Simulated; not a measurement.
# Cu2F6K2, r2SCAN: a self-consistent calculation at fixed positions

Program: an electronic-structure code (development build), plane waves with its own PAW datasets. The cell is a known structure type with other elements put in, at an estimated volume. It was generated, and needn't be a real material.

## Input

Lengths are in Å, energies in eV and positions fractional. Keys for the starting density, mixing and convergence are left out.

```yaml
crystal:
  lattice:
    - [0.0, 4.19113898, 4.19113898]
    - [4.19113898, 0.0, 4.19113898]
    - [4.19113898, 4.19113898, 0.0]
  atoms:
    - { symbol: Cu, position: [0.0, 0.0, 0.0], spin: 1.0 }
    - { symbol: Cu, position: [0.5, 0.5, 0.5], spin: 1.0 }
    - { symbol: F, position: [0.75, 0.25, 0.25] }
    - { symbol: F, position: [0.25, 0.75, 0.75] }
    - { symbol: F, position: [0.25, 0.75, 0.25] }
    - { symbol: F, position: [0.75, 0.25, 0.75] }
    - { symbol: F, position: [0.25, 0.25, 0.75] }
    - { symbol: F, position: [0.75, 0.75, 0.25] }
    - { symbol: K, position: [0.25, 0.25, 0.25] }
    - { symbol: K, position: [0.75, 0.75, 0.75] }
kpoints:
  mp_grid: { grid: [4, 4, 4], shift: [0.0, 0.0, 0.0] }
magnetization:
  spin_polarized: true
scf:
  occupations: { method: fermi_dirac }
hamiltonian:
  pseudopotentials: { kind: paw }
  xc: r2scan
basis:
  ecutwfc: 500
```

## Result

- Free energy: -21211.7353 eV per cell, -2121.1735 eV per atom (its zero depends on the PAW datasets)
- Energy extrapolated to zero smearing: -21211.6951 eV per cell
- Valence electrons: 98
- k-points at the start of the run: 8
- Spin: collinear
- Total spin moment of the cell: about 2.0 μB

Electrons near each atom are the smooth valence density's integral over a sphere (radii in Å: Cu 1.40, F 0.96, K 1.40). The spheres may overlap, only waves up to 11 Å⁻¹ are summed, and the values aren't ionic charges. The spin moments are the program's own, from other spheres that don't overlap.

| Atom | Electrons | Spin moment, μB |
|---|---|---|
| Cu 1 | 18.25 | 0.77 |
| Cu 2 | 18.25 | 0.77 |
| F 3 | 6.71 | 0.08 |
| F 4 | 6.71 | 0.08 |
| F 5 | 6.71 | 0.08 |
| F 6 | 6.71 | 0.08 |
| F 7 | 6.71 | 0.08 |
| F 8 | 6.71 | 0.08 |
| K 9 | 7.73 | 0.00 |
| K 10 | 7.73 | 0.00 |

Long-wave Fourier components of the smooth valence density, as the integral over the cell of the density times exp(-iG·r), in electrons:

| h k l | d, Å | Re | Im |
|---|---|---|---|
| 0 1 1 | 4.191 | 31.9 | 0.00 |
| 1 0 1 | 4.191 | 31.9 | 0.00 |
| 1 1 0 | 4.191 | 31.9 | 0.00 |
| 0 1 -1 | 2.964 | 27.6 | 0.00 |
| 1 0 -1 | 2.964 | 27.6 | 0.00 |
| 1 1 2 | 2.964 | 27.6 | 0.00 |
| 1 2 1 | 2.964 | 27.6 | 0.00 |
| 1 -1 0 | 2.964 | 27.6 | 0.00 |
| 2 1 1 | 2.964 | 27.6 | 0.00 |
| 0 0 2 | 2.420 | -10.8 | 0.00 |
| 0 2 0 | 2.420 | -10.8 | 0.00 |
| 2 0 0 | 2.420 | -10.8 | 0.00 |
| 2 2 2 | 2.420 | -10.8 | 0.00 |
| 0 2 2 | 2.096 | 55.2 | 0.00 |

This state isn't known to be the ground state.
